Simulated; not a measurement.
# CeSb, r2SCAN: a self-consistent calculation at fixed positions

Program: an electronic-structure code (development build), plane waves with its own PAW datasets. The cell is a known structure type with other elements put in, at an estimated volume. It was generated, and needn't be a real material.

## Input

Lengths are in Å, energies in eV and positions fractional. Keys for the starting density, mixing and convergence are left out.

```yaml
crystal:
  lattice:
    - [0.0, 3.12859, 3.12859]
    - [3.12859, 0.0, 3.12859]
    - [3.12859, 3.12859, 0.0]
  atoms:
    - { symbol: Ce, position: [0.0, 0.0, 0.0] }
    - { symbol: Sb, position: [0.5, 0.5, 0.5] }
kpoints:
  mp_grid: { grid: [5, 5, 5], shift: [0.0, 0.0, 0.0] }
magnetization:
  spin_polarized: false
scf:
  occupations: { method: fermi_dirac, width: 0.0341 }
  lower_state_search: standard
hamiltonian:
  pseudopotentials: { kind: paw }
  xc: r2scan
basis:
  ecutwfc: 500
```

## Result

- Free energy: -13091.2039 eV per cell, -6545.6019 eV per atom (its zero depends on the PAW datasets)
- Energy extrapolated to zero smearing: -13091.1915 eV per cell
- Valence electrons: 27
- k-points at the start of the run: 10
- Spin: not polarised

Electrons near each atom are the smooth valence density's integral over a sphere (radii in Å: Ce 1.40, Sb 1.40). The spheres may overlap, only waves up to 11 Å⁻¹ are summed, and the values aren't ionic charges.

| Atom | Electrons |
|---|---|
| Ce 1 | 9.29 |
| Sb 2 | 13.35 |

Long-wave Fourier components of the smooth valence density, as its integral over the cell times exp(-iG·r), in electrons:

| h k l | d, Å | Re | Im |
|---|---|---|---|
| 0 0 1 | 3.613 | -4.37 | 0.00 |
| 0 1 0 | 3.613 | -4.37 | 0.00 |
| 1 0 0 | 3.613 | -4.37 | 0.00 |
| 1 1 1 | 3.613 | -4.37 | 0.00 |
| 0 1 1 | 3.129 | 14.0 | 0.00 |
| 1 0 1 | 3.129 | 14.0 | 0.00 |
| 1 1 0 | 3.129 | 14.0 | 0.00 |
| 1 2 1 | 2.212 | 8.77 | 0.00 |
| 2 1 1 | 2.212 | 8.77 | 0.00 |
| 0 1 -1 | 2.212 | 8.77 | 0.00 |
| 1 0 -1 | 2.212 | 8.77 | 0.00 |
| 1 1 2 | 2.212 | 8.77 | 0.00 |
| 1 -1 0 | 2.212 | 8.77 | 0.00 |
| 0 1 2 | 1.887 | -4.23 | 0.00 |

This state isn't known to be the ground state.
